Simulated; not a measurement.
# Os2B4Si, HSE06: a self-consistent calculation at fixed positions

Program: an electronic-structure code (development build), plane waves with its own PAW datasets. The cell is a crystal's, with a point defect. It was generated, and needn't be a real material.

## Input

Lengths are in Å, energies in eV and positions fractional. Keys for the starting density, mixing and convergence are left out.

```yaml
crystal:
  lattice:
    - [4.975181, -0.03088, -0.016127]
    - [-0.018934, 3.090225, -0.069335]
    - [-0.014102, -0.098885, 4.49574]
  atoms:
    - { symbol: Os, position: [0.241185, 0.236951, 0.157648] }
    - { symbol: Os, position: [0.752598, 0.747022, 0.853119] }
    - { symbol: B, position: [0.0564, 0.270733, 0.647928] }
    - { symbol: B, position: [0.436649, 0.249192, 0.63752] }
    - { symbol: B, position: [0.559379, 0.751607, 0.362034] }
    - { symbol: B, position: [0.939614, 0.76006, 0.365532] }
    - { symbol: Si, position: [0.70037, 0.178289, 0.351732] }
kpoints:
  mp_grid: { grid: [2, 4, 2], shift: [0, 0, 0] }
magnetization:
  spin_polarized: false
scf:
  occupations: { method: fermi_dirac }
hamiltonian:
  pseudopotentials: { kind: paw }
  xc: hse06
basis:
  ecutwfc: 420
```

## Result

The hybrid ran on the mesh above. Its free energy and density were then corrected to a 4×6×4 mesh, by adding the change that a PBE run showed between the two meshes.

- Free energy: -24022.1952 eV per cell, -3431.7422 eV per atom (its zero depends on the PAW datasets)
- Valence electrons: 48
- k-points at the start of the run: 12
- Spin: not polarised

Electrons near each atom are the smooth valence density's integral over a sphere (radii in Å: Os 1.40, B 1.15, Si 1.40). The spheres may overlap, only waves up to 11 Å⁻¹ are summed, and the values aren't ionic charges.

| Atom | Electrons |
|---|---|
| Os 1 | 14.97 |
| Os 2 | 15.02 |
| B 3 | 2.91 |
| B 4 | 3.08 |
| B 5 | 3.84 |
| B 6 | 3.37 |
| Si 7 | 5.87 |

Long-wave Fourier components of the smooth valence density, as its integral over the cell times exp(-iG·r), in electrons:

| h k l | d, Å | Re | Im |
|---|---|---|---|
| 1 0 0 | 4.975 | 0.13 | 2.44 |
| 0 0 1 | 4.492 | 7.38 | -2.26 |
| 1 0 -1 | 3.345 | 14.3 | -0.59 |
| 1 0 1 | 3.323 | -12.7 | -0.19 |
| 0 1 0 | 3.088 | 1.14 | -0.85 |
| 1 -1 0 | 2.638 | 16.5 | -0.22 |
| 1 1 0 | 2.609 | -16.7 | -0.42 |
| 0 1 -1 | 2.599 | 9.84 | 1.86 |
| 0 1 1 | 2.493 | -9.32 | -0.46 |
| 2 0 0 | 2.487 | -12.2 | -0.96 |
| 1 -1 1 | 2.310 | 7.09 | -0.46 |
| 1 1 -1 | 2.297 | -6.16 | -0.83 |
| 0 0 2 | 2.246 | -4.99 | 0.91 |
| 1 -1 -1 | 2.242 | 6.39 | -0.08 |

This state isn't known to be the ground state.
